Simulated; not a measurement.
# HgAs2O6, r2SCAN: a self-consistent calculation at fixed positions

Program: an electronic-structure code (development build), plane waves with its own PAW datasets. The cell is strained, with displaced atoms. It was generated, and needn't be a real material.

## Input

Lengths are in Å, energies in eV and positions fractional. Keys for the starting density, mixing and convergence are left out.

```yaml
crystal:
  lattice:
    - [4.89631, 0.049786, 0.061831]
    - [-2.405039, 4.201664, -0.046413]
    - [0.063553, -0.018393, 5.011521]
  atoms:
    - { symbol: Hg, position: [0.9995, 0.012478, 0.00065] }
    - { symbol: As, position: [0.332957, 0.653653, 0.508569] }
    - { symbol: As, position: [0.676791, 0.354413, 0.492458] }
    - { symbol: O, position: [0.3875, 0.990857, 0.294164] }
    - { symbol: O, position: [0.992076, 0.381572, 0.293157] }
    - { symbol: O, position: [0.632937, 0.626825, 0.287217] }
    - { symbol: O, position: [0.992203, 0.624473, 0.711686] }
    - { symbol: O, position: [0.614693, 0.994154, 0.709078] }
    - { symbol: O, position: [0.392556, 0.376397, 0.709207] }
kpoints:
  mp_grid: { grid: [4, 4, 4], shift: [0.5, 0.5, 0.5] }
magnetization:
  spin_polarized: false
scf:
  occupations: { method: fermi_dirac, width: 0.0569 }
  lower_state_search: "off"
hamiltonian:
  pseudopotentials: { kind: paw }
  xc: r2scan
basis:
  ecutwfc: 500
```

## Result

- Free energy: -26962.5782 eV per cell, -2995.8420 eV per atom (its zero depends on the PAW datasets)
- Energy extrapolated to zero smearing: -26962.5782 eV per cell
- Valence electrons: 86
- k-points at the start of the run: 32
- Spin: not polarised

Electrons near each atom are the smooth valence density's integral over a sphere (radii in Å: Hg 1.40, As 1.40, O 0.95). The spheres may overlap, only waves up to 11 Å⁻¹ are summed, and the values aren't ionic charges.

| Atom | Electrons |
|---|---|
| Hg 1 | 18.36 |
| As 2 | 15.85 |
| As 3 | 16.27 |
| O 4 | 5.74 |
| O 5 | 5.83 |
| O 6 | 5.82 |
| O 7 | 5.79 |
| O 8 | 5.74 |
| O 9 | 5.83 |

Long-wave Fourier components of the smooth valence density, as the integral over the cell of the density times exp(-iG·r), in electrons:

| h k l | d, Å | Re | Im |
|---|---|---|---|
| 0 0 1 | 5.010 | -16.5 | 0.06 |
| 1 0 0 | 4.274 | -0.60 | 1.58 |
| 0 1 0 | 4.226 | -2.71 | -0.12 |
| 1 -1 0 | 4.198 | 0.14 | 0.47 |
| 1 0 1 | 3.281 | 25.3 | -0.93 |
| 1 -1 1 | 3.259 | 23.2 | 1.75 |
| 0 1 -1 | 3.243 | 26.6 | -1.34 |
| 1 0 -1 | 3.223 | 22.7 | 0.14 |
| 0 1 1 | 3.218 | 25.3 | -1.33 |
| 1 -1 -1 | 3.178 | 23.3 | 0.60 |
| 0 0 2 | 2.505 | 7.59 | -0.01 |
| 1 1 0 | 2.464 | 16.1 | -2.18 |
| 2 -1 0 | 2.447 | 17.2 | 0.40 |
| 1 -2 0 | 2.420 | 16.0 | 2.91 |

This state isn't known to be the ground state.
